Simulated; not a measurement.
# Na12Br, a composed functional: a self-consistent calculation at fixed positions

Program: an electronic-structure code (development build), plane waves with its own PAW datasets. The system is an isolated atom, molecule or cluster in a periodic box.

## Input

Lengths are in Å, energies in eV and positions fractional. Keys for the starting density, mixing and convergence are left out.

```yaml
crystal:
  lattice:
    - [13.787911, 0.0, 0.0]
    - [0.0, 14.287571, 0.0]
    - [0.0, 0.0, 14.27483]
  atoms:
    - { symbol: Na, position: [0.507187272, 0.59276597, 0.308612679] }
    - { symbol: Na, position: [0.680488708, 0.60622219, 0.439184696] }
    - { symbol: Na, position: [0.370306417, 0.665720245, 0.45607225] }
    - { symbol: Na, position: [0.545282031, 0.691662529, 0.592150161] }
    - { symbol: Na, position: [0.637160583, 0.418148184, 0.350085946] }
    - { symbol: Na, position: [0.326999507, 0.482490691, 0.365839728] }
    - { symbol: Na, position: [0.452978928, 0.308337471, 0.410939733] }
    - { symbol: Na, position: [0.621911984, 0.326611661, 0.545637781] }
    - { symbol: Na, position: [0.671714321, 0.517665334, 0.635666408] }
    - { symbol: Na, position: [0.319511292, 0.390532686, 0.563197226] }
    - { symbol: Na, position: [0.361573788, 0.580229524, 0.650667908] }
    - { symbol: Na, position: [0.486717514, 0.405934779, 0.691387321] }
    - { symbol: Br, position: [0.497357353, 0.49868246, 0.502652908] }
kpoints:
  mp_grid: { grid: [1, 1, 1], shift: [0.0, 0.0, 0.0] }
magnetization:
  spin_polarized: true
scf:
  occupations: { method: fermi_dirac, width: 0.0113 }
hamiltonian:
  pseudopotentials: { kind: paw }
  xc: { exchange: r2scan, correlation: pbesol }
basis:
  ecutwfc: 500
```

## Result

- Free energy: -20678.3485 eV per cell, -1590.6422 eV per atom (its zero depends on the PAW datasets)
- Energy extrapolated to zero smearing: -20678.3485 eV per cell
- Valence electrons: 115
- k-points at the start of the run: 1
- Spin: collinear
- Total spin moment of the cell: about -3.0 μB

Electrons near each atom are the smooth valence density's integral over a sphere (radii in Å: Na 1.40, Br 1.40). The spheres may overlap, only waves up to 11 Å⁻¹ are summed, and the values aren't ionic charges. The spin moments are the program's own, from other spheres that don't overlap.

| Atom | Electrons | Spin moment, μB |
|---|---|---|
| Na 1 | 8.25 | -0.15 |
| Na 2 | 8.26 | -0.07 |
| Na 3 | 8.27 | -0.07 |
| Na 4 | 8.24 | -0.08 |
| Na 5 | 8.26 | -0.07 |
| Na 6 | 8.26 | -0.07 |
| Na 7 | 8.24 | -0.09 |
| Na 8 | 8.25 | -0.06 |
| Na 9 | 8.24 | -0.07 |
| Na 10 | 8.25 | -0.06 |
| Na 11 | 8.24 | -0.07 |
| Na 12 | 8.25 | -0.05 |
| Br 13 | 6.22 | -0.03 |

Long-wave Fourier components of the smooth valence density, as its integral over the cell times exp(-iG·r), in electrons:

| h k l | d, Å | Re | Im |
|---|---|---|---|
| 0 1 0 | 14.288 | -82.9 | -0.53 |
| 0 0 1 | 14.275 | -83.1 | 0.58 |
| 1 0 0 | 13.788 | -80.5 | -0.93 |
| 0 1 1 | 10.098 | 57.8 | 0.31 |
| 0 1 -1 | 10.098 | 57.2 | 0.74 |
| 1 1 0 | 9.921 | 56.4 | 1.42 |
| 1 -1 0 | 9.921 | 55.5 | 0.16 |
| 1 0 1 | 9.917 | 56.9 | 0.10 |
| 1 0 -1 | 9.917 | 56.6 | 1.30 |
| 1 1 1 | 8.147 | -38.4 | -1.30 |
| 1 1 -1 | 8.147 | -36.5 | -1.17 |
| 1 -1 1 | 8.147 | -38.5 | 0.64 |
| 1 -1 -1 | 8.147 | -37.2 | -0.51 |
| 0 2 0 | 7.144 | 19.8 | -0.23 |

This state isn't known to be the ground state.
